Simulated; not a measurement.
# NdNiGa3, r2SCAN +U: a self-consistent calculation at fixed positions

Program: an electronic-structure code (development build), plane waves with its own PAW datasets. The cell is a known structure type with other elements put in, at an estimated volume. It was generated, and needn't be a real material.

## Input

Lengths are in Å, energies in eV and positions fractional. Keys for the starting density, mixing and convergence are left out.

```yaml
crystal:
  lattice:
    - [0.0, 4.163393, 0.0]
    - [4.163393, 0.0, 0.0]
    - [2.081697, 2.081697, -5.113819]
  atoms:
    - { symbol: Nd, position: [0.1365, 0.1365, 0.727] }
    - { symbol: Ni, position: [0.5221, 0.5221, 0.9558] }
    - { symbol: Ga, position: [0.8858, 0.3858, 0.2284] }
    - { symbol: Ga, position: [0.3858, 0.8858, 0.2284] }
    - { symbol: Ga, position: [0.7504, 0.7504, 0.4992] }
kpoints:
  mp_grid: { grid: [5, 5, 4], shift: [0.0, 0.0, 0.0] }
magnetization:
  spin_polarized: false
scf:
  occupations: { method: fermi_dirac }
hamiltonian:
  pseudopotentials: { kind: paw }
  xc: r2scan
  hubbard:
    projectors: atomic
    sites:
      - { species: Nd, l: f, u_eff: 6.9 }
      - { species: Ni, l: d, u_eff: 3.52 }
basis:
  ecutwfc: 500
```

## Result

- Free energy: -24557.8389 eV per cell, -4911.5678 eV per atom (its zero depends on the PAW datasets)
- Energy extrapolated to zero smearing: -24557.7757 eV per cell
- Valence electrons: 71
- k-points at the start of the run: 51 (the crystal's symmetry wasn't imposed)
- Spin: not polarised

Electrons near each atom are the smooth valence density's integral over a sphere (radii in Å: Nd 1.40, Ni 1.38, Ga 1.40). The spheres may overlap, only waves up to 11 Å⁻¹ are summed, and the values aren't ionic charges.

| Atom | Electrons |
|---|---|
| Nd 1 | 11.57 |
| Ni 2 | 17.94 |
| Ga 3 | 12.34 |
| Ga 4 | 12.34 |
| Ga 5 | 12.55 |

Eigenvalues of the Hubbard occupation matrices (for one spin):

- Nd 1 4f: 0.00 0.00 0.00 0.01 0.01 0.78 0.98
- Ni 2 3d: 0.89 0.92 0.94 0.94 0.96

Long-wave Fourier components of the smooth valence density, as its integral over the cell times exp(-iG·r), in electrons:

| h k l | d, Å | Re | Im |
|---|---|---|---|
| 0 0 1 | 5.114 | 5.95 | -7.53 |
| 0 1 1 | 3.856 | -9.44 | -5.91 |
| 1 0 1 | 3.856 | -9.44 | -5.91 |
| 0 1 0 | 3.856 | -9.43 | 5.90 |
| 1 0 0 | 3.856 | -9.44 | 5.91 |
| 1 -1 0 | 2.944 | 11.0 | 0.00 |
| 1 1 1 | 2.944 | 11.0 | 0.00 |
| 0 1 2 | 2.638 | -16.5 | 6.26 |
| 1 0 2 | 2.638 | -16.4 | 6.25 |
| 0 1 -1 | 2.638 | -16.5 | -6.28 |
| 1 0 -1 | 2.638 | -16.4 | -6.25 |
| 0 0 2 | 2.557 | -1.99 | 0.80 |
| 1 1 2 | 2.551 | 0.79 | 25.0 |
| 1 -1 1 | 2.551 | 0.79 | 25.0 |

This state isn't known to be the ground state.
